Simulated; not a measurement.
# As4Ta5Ga4, a composed functional: a self-consistent calculation at fixed positions

Program: an electronic-structure code (development build), plane waves with its own PAW datasets. The cell is a known structure type with other elements put in, at an estimated volume. It was generated, and needn't be a real material.

## Input

Lengths are in Å, energies in eV and positions fractional. Keys for the starting density, mixing and convergence are left out.

```yaml
crystal:
  lattice:
    - [0.0, 0.0, 3.883205]
    - [5.355814, -5.355814, 1.941603]
    - [5.355814, 5.355814, -1.941603]
  atoms:
    - { symbol: As, position: [0.24482, 0.82177, 0.31141] }
    - { symbol: As, position: [0.06659, 0.68859, 0.82177] }
    - { symbol: As, position: [0.75518, 0.17823, 0.68859] }
    - { symbol: As, position: [0.93341, 0.31141, 0.17823] }
    - { symbol: Ta, position: [0.38055, 0.92917, 0.69027] }
    - { symbol: Ta, position: [0.30972, 0.30973, 0.92917] }
    - { symbol: Ta, position: [0.61945, 0.07083, 0.30973] }
    - { symbol: Ta, position: [0.69028, 0.69027, 0.07083] }
    - { symbol: Ga, position: [0.11028, 0.29519, 0.51575] }
    - { symbol: Ga, position: [0.40547, 0.48425, 0.29519] }
    - { symbol: Ga, position: [0.88972, 0.70481, 0.48425] }
    - { symbol: Ga, position: [0.59453, 0.51575, 0.70481] }
    - { symbol: Ta, position: [0.0, 0.0, 0.0] }
kpoints:
  mp_grid: { grid: [5, 3, 3], shift: [0.5, 0.5, 0.5] }
magnetization:
  spin_polarized: false
scf:
  occupations: { method: fermi_dirac }
  lower_state_search: "off"
hamiltonian:
  pseudopotentials: { kind: paw }
  xc: { exchange: r2scan, correlation: pbesol }
basis:
  ecutwfc: 500
```

## Result

- Free energy: -84440.9585 eV per cell, -6495.4583 eV per atom (its zero depends on the PAW datasets)
- Energy extrapolated to zero smearing: -84440.8220 eV per cell
- Valence electrons: 177
- k-points at the start of the run: 23
- Spin: not polarised

Electrons near each atom are the smooth valence density's integral over a sphere (radii in Å: As 1.40, Ta 1.40, Ga 1.40). The spheres may overlap, only waves up to 11 Å⁻¹ are summed, and the values aren't ionic charges.

| Atom | Electrons |
|---|---|
| As 1 | 14.55 |
| As 2 | 14.55 |
| As 3 | 14.55 |
| As 4 | 14.55 |
| Ta 5 | 11.08 |
| Ta 6 | 11.08 |
| Ta 7 | 11.08 |
| Ta 8 | 11.08 |
| Ga 9 | 12.21 |
| Ga 10 | 12.21 |
| Ga 11 | 12.21 |
| Ga 12 | 12.21 |
| Ta 13 | 11.18 |

Long-wave Fourier components of the smooth valence density, as its integral over the cell times exp(-iG·r), in electrons:

| h k l | d, Å | Re | Im |
|---|---|---|---|
| 0 1 0 | 7.574 | -5.37 | 0.00 |
| 0 0 1 | 7.574 | -5.37 | 0.00 |
| 0 1 1 | 5.356 | 1.02 | 0.00 |
| 0 1 -1 | 5.356 | 1.02 | 0.00 |
| 0 2 0 | 3.787 | -21.1 | 0.00 |
| 0 0 2 | 3.787 | -21.1 | 0.00 |
| 1 0 0 | 3.651 | 10.5 | 0.00 |
| 1 0 -1 | 3.651 | 10.5 | 0.00 |
| 1 1 0 | 3.651 | 10.5 | 0.00 |
| 1 1 -1 | 3.651 | 10.5 | 0.00 |
| 0 1 2 | 3.387 | -13.6 | 0.00 |
| 0 2 1 | 3.387 | 20.3 | 0.00 |
| 0 1 -2 | 3.387 | 20.3 | 0.00 |
| 0 2 -1 | 3.387 | -13.6 | 0.00 |

This state isn't known to be the ground state.
